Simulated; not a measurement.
# Si4O8, LDA: a self-consistent calculation at fixed positions

Program: an electronic-structure code (development build), plane waves with its own PAW datasets. The cell matches entry 9008225 of the Crystallography Open Database, at 0.972 times its volume per atom.

## Input

Lengths are in Å, energies in eV and positions fractional. Keys for the starting density, mixing and convergence are left out.

```yaml
crystal:
  lattice:
    - [4.93522154, 0.0, 0.0]
    - [0.0, 4.93522154, 0.0]
    - [0.0, 0.0, 6.89762095]
  atoms:
    - { symbol: Si, position: [0.29897, 0.29897, 0.0] }
    - { symbol: Si, position: [0.20103, 0.79897, 0.25] }
    - { symbol: Si, position: [0.70103, 0.70103, 0.5] }
    - { symbol: Si, position: [0.79897, 0.20103, 0.75] }
    - { symbol: O, position: [0.23989, 0.10347, 0.17813] }
    - { symbol: O, position: [0.39653, 0.73989, 0.42813] }
    - { symbol: O, position: [0.76011, 0.89653, 0.67813] }
    - { symbol: O, position: [0.60347, 0.26011, 0.92813] }
    - { symbol: O, position: [0.73989, 0.39653, 0.57187] }
    - { symbol: O, position: [0.89653, 0.76011, 0.32187] }
    - { symbol: O, position: [0.26011, 0.60347, 0.07187] }
    - { symbol: O, position: [0.10347, 0.23989, 0.82187] }
kpoints:
  mp_grid: { grid: [4, 4, 3], shift: [0.5, 0.5, 0.5] }
magnetization:
  spin_polarized: false
scf:
  occupations: { method: fermi_dirac }
  lower_state_search: "off"
hamiltonian:
  pseudopotentials: { kind: paw }
  xc: lda
basis:
  ecutwfc: 420
```

## Result

- Free energy: -6890.6593 eV per cell, -574.2216 eV per atom (its zero depends on the PAW datasets)
- Energy extrapolated to zero smearing: -6890.6593 eV per cell
- Valence electrons: 64
- k-points at the start of the run: 6
- Spin: not polarised

Electrons near each atom are the smooth valence density's integral over a sphere (radii in Å: Si 1.40, O 0.95). The spheres may overlap, only waves up to 11 Å⁻¹ are summed, and the values aren't ionic charges.

| Atom | Electrons |
|---|---|
| Si 1 | 7.82 |
| Si 2 | 7.82 |
| Si 3 | 7.82 |
| Si 4 | 7.82 |
| O 5 | 6.00 |
| O 6 | 6.00 |
| O 7 | 6.00 |
| O 8 | 6.00 |
| O 9 | 6.00 |
| O 10 | 6.00 |
| O 11 | 6.00 |
| O 12 | 6.00 |

Long-wave Fourier components of the smooth valence density, as its integral over the cell times exp(-iG·r), in electrons:

| h k l | d, Å | Re | Im |
|---|---|---|---|
| 0 1 1 | 4.014 | 14.1 | -14.1 |
| 0 1 -1 | 4.014 | -14.1 | -14.1 |
| 1 0 1 | 4.014 | -14.1 | -14.1 |
| 1 0 -1 | 4.014 | 14.1 | -14.1 |
| 1 1 0 | 3.490 | 2.41 | 0.00 |
| 1 -1 0 | 3.490 | 2.41 | 0.00 |
| 1 1 1 | 3.114 | 0.00 | 6.95 |
| 1 1 -1 | 3.114 | 0.00 | 6.95 |
| 1 -1 1 | 3.114 | -6.95 | 0.00 |
| 1 -1 -1 | 3.114 | 6.95 | 0.00 |
| 0 1 2 | 2.827 | -10.2 | 0.00 |
| 0 1 -2 | 2.827 | -10.2 | 0.00 |
| 1 0 2 | 2.827 | -10.2 | 0.00 |
| 1 0 -2 | 2.827 | -10.2 | 0.00 |

This state isn't known to be the ground state.
